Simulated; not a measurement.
# Ge3LaCo, PBEsol: a self-consistent calculation at fixed positions

Program: an electronic-structure code (development build), plane waves with its own PAW datasets. The cell is strained, with displaced atoms. It was generated, and needn't be a real material.

## Input

Lengths are in Å, energies in eV and positions fractional. Keys for the starting density, mixing and convergence are left out.

```yaml
crystal:
  lattice:
    - [-0.048552, 4.259913, -0.007563]
    - [4.275332, -0.048552, 0.008493]
    - [2.103756, 2.114259, -4.803155]
  atoms:
    - { symbol: Ge, position: [0.852, 0.79201, 0.428861] }
    - { symbol: La, position: [0.328253, 0.297898, 0.36051] }
    - { symbol: Ge, position: [0.650356, 0.07936, 0.814125] }
    - { symbol: Ge, position: [0.12798, 0.599399, 0.802638] }
    - { symbol: Co, position: [0.981236, 0.989258, 0.993637] }
kpoints:
  mp_grid: { grid: [5, 5, 4], shift: [0.5, 0.5, 0.0] }
magnetization:
  spin_polarized: false
scf:
  occupations: { method: fermi_dirac, width: 0.0474 }
  lower_state_search: "off"
hamiltonian:
  pseudopotentials: { kind: paw }
  xc: pbesol
basis:
  ecutwfc: 420
```

## Result

- Free energy: -24016.7713 eV per cell, -4803.3543 eV per atom (its zero depends on the PAW datasets)
- Energy extrapolated to zero smearing: -24016.7624 eV per cell
- Valence electrons: 70
- k-points at the start of the run: 51
- Spin: not polarised

Electrons near each atom are the smooth valence density's integral over a sphere (radii in Å: Ge 1.40, La 1.40, Co 1.39). The spheres may overlap, only waves up to 11 Å⁻¹ are summed, and the values aren't ionic charges.

| Atom | Electrons |
|---|---|
| Ge 1 | 13.34 |
| La 2 | 8.37 |
| Ge 3 | 13.45 |
| Ge 4 | 13.15 |
| Co 5 | 17.62 |

Long-wave Fourier components of the smooth valence density, as the integral over the cell of the density times exp(-iG·r), in electrons:

| h k l | d, Å | Re | Im |
|---|---|---|---|
| 0 0 1 | 4.804 | 8.19 | 12.1 |
| 0 1 0 | 3.911 | 16.1 | 7.17 |
| 0 1 1 | 3.900 | 12.6 | -3.92 |
| 1 0 1 | 3.899 | 8.97 | -0.92 |
| 1 0 0 | 3.889 | 19.1 | 6.36 |
| 1 -1 0 | 3.052 | 7.48 | 2.26 |
| 1 1 1 | 2.983 | 6.09 | 3.38 |
| 1 -1 1 | 2.582 | -10.4 | -14.9 |
| 1 -1 -1 | 2.570 | 3.25 | 26.6 |
| 0 1 -1 | 2.568 | 10.2 | -5.56 |
| 1 0 2 | 2.564 | 9.40 | 10.0 |
| 0 1 2 | 2.558 | 9.27 | 8.49 |
| 1 0 -1 | 2.555 | 7.03 | -2.84 |
| 1 1 0 | 2.535 | 1.60 | 28.2 |

This state isn't known to be the ground state. Spin polarisation was switched off, and a magnetic state may lie much lower.
